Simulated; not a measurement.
# Sm2Pt6, PBE: a self-consistent calculation at fixed positions

Program: an electronic-structure code (development build), plane waves with its own PAW datasets. The cell matches entry 2310230 of the Crystallography Open Database, at 0.969 times its volume per atom.

## Input

Lengths are in Å, energies in eV and positions fractional. Keys for the starting density, mixing and convergence are left out.

```yaml
crystal:
  lattice:
    - [8.04108081, 0.0, 0.0]
    - [0.0, 4.0205404, 0.0]
    - [0.0, 0.0, 4.0205404]
  atoms:
    - { symbol: Sm, position: [0.0, 0.0, 0.0], spin: 5.0 }
    - { symbol: Sm, position: [0.5, 0.0, 0.0], spin: 5.0 }
    - { symbol: Pt, position: [0.0, 0.5, 0.5] }
    - { symbol: Pt, position: [0.5, 0.5, 0.5] }
    - { symbol: Pt, position: [0.25, 0.0, 0.5] }
    - { symbol: Pt, position: [0.75, 0.0, 0.5] }
    - { symbol: Pt, position: [0.25, 0.5, 0.0] }
    - { symbol: Pt, position: [0.75, 0.5, 0.0] }
kpoints:
  mp_grid: { grid: [3, 5, 5], shift: [0.5, 0.5, 0.5] }
magnetization:
  spin_polarized: true
scf:
  occupations: { method: fermi_dirac }
hamiltonian:
  pseudopotentials: { kind: paw }
  xc: pbe
basis:
  ecutwfc: 420
```

## Result

- Free energy: -91631.9598 eV per cell, -11453.9950 eV per atom (its zero depends on the PAW datasets)
- Energy extrapolated to zero smearing: -91631.6841 eV per cell
- Valence electrons: 140
- k-points at the start of the run: 38 (the crystal's symmetry wasn't imposed)
- Spin: collinear
- Total spin moment of the cell: about 9.9 μB

Electrons near each atom are the smooth valence density's integral over a sphere (radii in Å: Sm 1.40, Pt 1.40). The spheres may overlap, only waves up to 11 Å⁻¹ are summed, and the values aren't ionic charges. The spin moments are the program's own, from other spheres that don't overlap.

| Atom | Electrons | Spin moment, μB |
|---|---|---|
| Sm 1 | 14.15 | 5.13 |
| Sm 2 | 14.15 | 5.13 |
| Pt 3 | 17.13 | -0.09 |
| Pt 4 | 17.13 | -0.09 |
| Pt 5 | 17.14 | -0.10 |
| Pt 6 | 17.14 | -0.10 |
| Pt 7 | 17.14 | -0.10 |
| Pt 8 | 17.14 | -0.10 |

Long-wave Fourier components of the smooth valence density, as its integral over the cell times exp(-iG·r), in electrons:

| h k l | d, Å | Re | Im |
|---|---|---|---|
| 2 0 0 | 4.021 | -4.78 | 0.00 |
| 0 0 1 | 4.021 | -4.76 | 0.00 |
| 0 1 0 | 4.021 | -4.76 | 0.00 |
| 2 0 1 | 2.843 | -4.19 | 0.00 |
| 2 0 -1 | 2.843 | -4.19 | 0.00 |
| 2 1 0 | 2.843 | -4.19 | 0.00 |
| 2 -1 0 | 2.843 | -4.19 | 0.00 |
| 0 1 1 | 2.843 | -4.18 | 0.00 |
| 0 1 -1 | 2.843 | -4.18 | 0.00 |
| 2 1 1 | 2.321 | 61.1 | 0.00 |
| 2 1 -1 | 2.321 | 61.1 | 0.00 |
| 2 -1 1 | 2.321 | 61.1 | 0.00 |
| 2 -1 -1 | 2.321 | 61.1 | 0.00 |
| 4 0 0 | 2.010 | 48.7 | 0.00 |

This state isn't known to be the ground state. An open f shell has many self-consistent states, and a run often ends in a higher one.
